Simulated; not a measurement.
# ReF6Rb2, r2SCAN +U: a self-consistent calculation at fixed positions

Program: an electronic-structure code (development build), plane waves with its own PAW datasets. The cell is a slab in vacuum. It was generated, and needn't be a real material.

## Input

Lengths are in Å, energies in eV and positions fractional. Keys for the starting density, mixing and convergence are left out.

```yaml
crystal:
  lattice:
    - [7.431183, 0.0, 0.0]
    - [-2.212367, 5.484517, 0.0]
    - [0.0, 0.0, 20.32020534]
  atoms:
    - { symbol: Re, position: [0.223057, 0.102938, 0.49557447] }
    - { symbol: F, position: [0.440006, 0.963259, 0.51096711] }
    - { symbol: F, position: [0.409791, 0.466077, 0.50682134] }
    - { symbol: F, position: [0.724081, 0.885367, 0.41830286] }
    - { symbol: F, position: [0.787241, 0.373863, 0.58169714] }
    - { symbol: F, position: [0.040434, 0.792267, 0.47245843] }
    - { symbol: F, position: [0.047084, 0.268571, 0.48027286] }
    - { symbol: Rb, position: [0.721566, 0.368105, 0.43442531] }
    - { symbol: Rb, position: [0.698964, 0.870427, 0.56214931] }
kpoints:
  mp_grid: { grid: [3, 4, 1], shift: [0.5, 0.5, 0.0] }
magnetization:
  spin_polarized: false
scf:
  occupations: { method: fermi_dirac, width: 0.0671 }
  lower_state_search: "off"
hamiltonian:
  pseudopotentials: { kind: paw }
  xc: r2scan
  hubbard:
    projectors: all-electron-ortho-atomic
    sites: [{ species: Re, l: d, u_eff: 2.31 }]
efield:
  axis: 3
  dipole_correction: true
basis:
  ecutwfc: 500
```

## Result

- Free energy: -22292.2166 eV per cell, -2476.9130 eV per atom (its zero depends on the PAW datasets)
- Energy extrapolated to zero smearing: -22292.1226 eV per cell
- Valence electrons: 75
- k-points at the start of the run: 6
- Spin: not polarised

Electrons near each atom are the smooth valence density's integral over a sphere (radii in Å: Re 1.40, F 0.96, Rb 1.40). The spheres may overlap, only waves up to 11 Å⁻¹ are summed, and the values aren't ionic charges.

| Atom | Electrons |
|---|---|
| Re 1 | 13.40 |
| F 2 | 6.68 |
| F 3 | 6.66 |
| F 4 | 6.60 |
| F 5 | 6.59 |
| F 6 | 6.71 |
| F 7 | 6.69 |
| Rb 8 | 7.45 |
| Rb 9 | 7.48 |

Eigenvalues of the Hubbard occupation matrices (for one spin):

- Re 1 5d: 0.15 0.22 0.32 0.80 0.87

Long-wave Fourier components of the smooth valence density, as its integral over the cell times exp(-iG·r), in electrons:

| h k l | d, Å | Re | Im |
|---|---|---|---|
| 0 0 1 | 20.320 | -70.8 | -1.86 |
| 0 0 2 | 10.160 | 59.4 | 3.49 |
| 1 0 0 | 6.892 | -0.07 | 5.60 |
| 0 0 3 | 6.773 | -43.8 | -4.75 |
| 1 0 1 | 6.527 | -0.30 | -4.33 |
| 1 0 -1 | 6.527 | 0.24 | -1.09 |
| 1 0 2 | 5.703 | 0.88 | -1.59 |
| 1 0 -2 | 5.703 | -0.34 | -8.44 |
| 0 1 0 | 5.484 | 10.8 | -7.66 |
| 1 -1 0 | 5.383 | 6.42 | -3.98 |
| 0 1 1 | 5.295 | -9.73 | 5.85 |
| 0 1 -1 | 5.295 | -11.5 | 9.18 |
| 1 -1 1 | 5.204 | -6.98 | 1.70 |
| 1 -1 -1 | 5.204 | -6.42 | 6.58 |

This state isn't known to be the ground state.
